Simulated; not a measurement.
# ErAg, PBE: a self-consistent calculation at fixed positions

Program: an electronic-structure code (development build), plane waves with its own PAW datasets. The system is an isolated atom, molecule or cluster in a periodic box.

## Input

Lengths are in Å, energies in eV and positions fractional. Keys for the starting density, mixing and convergence are left out.

```yaml
crystal:
  lattice:
    - [9.311707, 0.0, 0.0]
    - [0.0, 11.615592, 0.0]
    - [0.0, 0.0, 12.585253]
  atoms:
    - { symbol: Er, position: [0.540224941, 0.623427629, 0.644996725], spin: 2.0 }
    - { symbol: Ag, position: [0.459775059, 0.376572371, 0.355003275], spin: -1.0 }
kpoints:
  mp_grid: { grid: [1, 1, 1], shift: [0.0, 0.0, 0.0] }
magnetization:
  spin_polarized: true
scf:
  occupations: { method: fermi_dirac, width: 0.0327 }
hamiltonian:
  pseudopotentials: { kind: paw }
  xc: pbe
basis:
  ecutwfc: 420
```

## Result

- Free energy: -19673.4231 eV per cell, -9836.7115 eV per atom (its zero depends on the PAW datasets)
- Energy extrapolated to zero smearing: -19673.3867 eV per cell
- Valence electrons: 41
- k-points at the start of the run: 1
- Spin: collinear
- Total spin moment of the cell: about 1.3 μB

Electrons near each atom are the smooth valence density's integral over a sphere (radii in Å: Er 1.40, Ag 1.40). The spheres may overlap, only waves up to 11 Å⁻¹ are summed, and the values aren't ionic charges. The spin moments are the program's own, from other spheres that don't overlap.

| Atom | Electrons | Spin moment, μB |
|---|---|---|
| Er 1 | 19.78 | 2.12 |
| Ag 2 | 17.82 | -0.56 |

Long-wave Fourier components of the smooth valence density, as its integral over the cell times exp(-iG·r), in electrons:

| h k l | d, Å | Re | Im |
|---|---|---|---|
| 0 0 1 | 12.585 | -24.4 | 1.95 |
| 0 1 0 | 11.616 | -28.2 | 1.71 |
| 1 0 0 | 9.312 | -37.5 | 0.58 |
| 0 1 1 | 8.536 | -4.40 | -2.24 |
| 0 1 -1 | 8.536 | 38.0 | 0.32 |
| 1 0 1 | 7.486 | 14.9 | -2.04 |
| 1 0 -1 | 7.486 | 29.8 | 1.37 |
| 1 1 0 | 7.265 | 19.4 | -1.89 |
| 1 -1 0 | 7.265 | 32.5 | 1.11 |
| 0 0 2 | 6.293 | -9.05 | -2.04 |
| 1 1 1 | 6.292 | 13.1 | 1.94 |
| 1 1 -1 | 6.292 | -36.3 | 0.25 |
| 1 -1 1 | 6.292 | -33.8 | 0.81 |
| 1 -1 -1 | 6.292 | -5.01 | -2.10 |

A later search on this cell and these settings reached a state 4.7 meV per atom lower, so the state above isn't the ground state.
